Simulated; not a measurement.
# CBrH2, PBE: a self-consistent calculation at fixed positions

Program: an electronic-structure code (development build), plane waves with its own PAW datasets. The system is an isolated atom, molecule or cluster in a periodic box.

## Input

Lengths are in Å, energies in eV and positions fractional. Keys for the starting density, mixing and convergence are left out.

```yaml
crystal:
  lattice:
    - [10.560366, 0.0, 0.0]
    - [0.0, 9.517445, 0.0]
    - [0.0, 0.0, 10.699637]
  atoms:
    - { symbol: C, position: [0.547529363, 0.522389282, 0.499136897], spin: 1.0 }
    - { symbol: Br, position: [0.397122039, 0.558500902, 0.403673416] }
    - { symbol: H, position: [0.602877961, 0.441499098, 0.457732399] }
    - { symbol: H, position: [0.519734144, 0.486559341, 0.596326584] }
kpoints:
  mp_grid: { grid: [1, 1, 1], shift: [0.0, 0.0, 0.0] }
magnetization:
  spin_polarized: true
scf:
  occupations: { method: fermi_dirac }
hamiltonian:
  pseudopotentials: { kind: paw }
  xc: pbe
basis:
  ecutwfc: 420
```

## Result

- Free energy: -3064.1491 eV per cell, -766.0373 eV per atom (its zero depends on the PAW datasets)
- Energy extrapolated to zero smearing: -3064.1491 eV per cell
- Valence electrons: 13
- k-points at the start of the run: 1
- Spin: collinear
- Total spin moment of the cell: about 1.0 μB

Electrons near each atom are the smooth valence density's integral over a sphere (radii in Å: C 1.06, Br 1.40, H 0.66). The spheres may overlap, only waves up to 11 Å⁻¹ are summed, and the values aren't ionic charges. The spin moments are the program's own, from other spheres that don't overlap.

| Atom | Electrons | Spin moment, μB |
|---|---|---|
| C 1 | 4.01 | 0.15 |
| Br 2 | 6.15 | 0.06 |
| H 3 | 0.90 | 0.00 |
| H 4 | 0.82 | 0.00 |

Long-wave Fourier components of the smooth valence density, as its integral over the cell times exp(-iG·r), in electrons:

| h k l | d, Å | Re | Im |
|---|---|---|---|
| 0 0 1 | 10.700 | -10.9 | -3.47 |
| 1 0 0 | 10.560 | -10.6 | -2.14 |
| 0 1 0 | 9.517 | -11.5 | 2.49 |
| 1 0 1 | 7.516 | 6.93 | 3.84 |
| 1 0 -1 | 7.516 | 10.9 | -1.17 |
| 0 1 1 | 7.111 | 10.9 | 0.95 |
| 0 1 -1 | 7.111 | 8.52 | -4.86 |
| 1 1 0 | 7.070 | 10.7 | -0.23 |
| 1 -1 0 | 7.070 | 8.10 | 3.60 |
| 1 1 1 | 5.899 | -8.17 | -2.28 |
| 1 1 -1 | 5.899 | -9.77 | 3.28 |
| 1 -1 1 | 5.899 | -4.40 | -3.91 |
| 1 -1 -1 | 5.899 | -9.54 | -1.13 |
| 0 0 2 | 5.350 | 6.27 | 4.57 |

This state isn't known to be the ground state.
